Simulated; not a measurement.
# H6FeMg2Rh2IrSn, PBE: a self-consistent calculation at fixed positions

Program: an electronic-structure code (development build), plane waves with its own PAW datasets. The cell is a stack of two films. It was generated, and needn't be a real material.

## Input

Lengths are in Å, energies in eV and positions fractional. Keys for the starting density, mixing and convergence are left out.

```yaml
crystal:
  lattice:
    - [4.491236, -0.003276, -0.083897]
    - [2.242781, 3.876558, -0.110376]
    - [-0.147329, -0.138753, 7.85675]
  atoms:
    - { symbol: H, position: [0.877543, 0.009726, 0.384132] }
    - { symbol: H, position: [0.717078, 0.320237, 0.122712] }
    - { symbol: H, position: [0.202308, 0.343689, 0.119858] }
    - { symbol: H, position: [0.343835, 0.017142, 0.351237] }
    - { symbol: H, position: [0.408113, 0.550528, 0.366223] }
    - { symbol: H, position: [0.700487, 0.862201, 0.12128] }
    - { symbol: Fe, position: [0.514116, 0.179181, 0.240931] }
    - { symbol: Mg, position: [0.866659, 0.533273, 0.361704] }
    - { symbol: Mg, position: [0.197938, 0.809558, 0.118946] }
    - { symbol: Rh, position: [0.843013, 0.39868, 0.921829] }
    - { symbol: Rh, position: [0.126815, 0.729794, 0.702258] }
    - { symbol: Ir, position: [0.470311, 0.069187, 0.822444] }
    - { symbol: Sn, position: [0.742567, 0.378909, 0.563201] }
kpoints:
  mp_grid: { grid: [5, 5, 3], shift: [0.5, 0.5, 0.0] }
magnetization:
  spin_polarized: false
scf:
  occupations: { method: fermi_dirac }
  lower_state_search: "off"
hamiltonian:
  pseudopotentials: { kind: paw }
  xc: pbe
basis:
  ecutwfc: 420
```

## Result

- Free energy: -39183.0257 eV per cell, -3014.0789 eV per atom (its zero depends on the PAW datasets)
- Energy extrapolated to zero smearing: -39182.8798 eV per cell
- Valence electrons: 107
- k-points at the start of the run: 38
- Spin: not polarised

Electrons near each atom are the smooth valence density's integral over a sphere (radii in Å: H 0.66, Fe 1.40, Mg 1.40, Rh 1.40, Ir 1.40, Sn 1.40). The spheres may overlap, only waves up to 11 Å⁻¹ are summed, and the values aren't ionic charges.

| Atom | Electrons |
|---|---|
| H 1 | 0.66 |
| H 2 | 0.71 |
| H 3 | 0.71 |
| H 4 | 0.69 |
| H 5 | 0.67 |
| H 6 | 0.70 |
| Fe 7 | 16.63 |
| Mg 8 | 9.85 |
| Mg 9 | 9.02 |
| Rh 10 | 16.22 |
| Rh 11 | 16.17 |
| Ir 12 | 15.75 |
| Sn 13 | 12.63 |

Long-wave Fourier components of the smooth valence density, as its integral over the cell times exp(-iG·r), in electrons:

| h k l | d, Å | Re | Im |
|---|---|---|---|
| 0 0 1 | 7.849 | 6.22 | 8.91 |
| 0 0 2 | 3.925 | -17.9 | 4.43 |
| 1 0 0 | 3.889 | -2.43 | 8.76 |
| 1 1 0 | 3.881 | 0.85 | 1.09 |
| 0 1 0 | 3.876 | -6.50 | -10.3 |
| 1 1 -1 | 3.550 | -9.35 | -6.86 |
| 0 1 -1 | 3.525 | 16.1 | -1.89 |
| 1 0 -1 | 3.505 | -5.63 | -14.5 |
| 1 0 1 | 3.464 | -0.80 | 2.35 |
| 0 1 1 | 3.428 | 2.04 | -4.43 |
| 1 1 1 | 3.411 | 0.59 | 1.14 |
| 1 1 -2 | 2.831 | -2.55 | -2.07 |
| 0 1 -2 | 2.808 | -29.1 | 1.49 |
| 1 0 -2 | 2.783 | 27.7 | 17.8 |

This state isn't known to be the ground state.
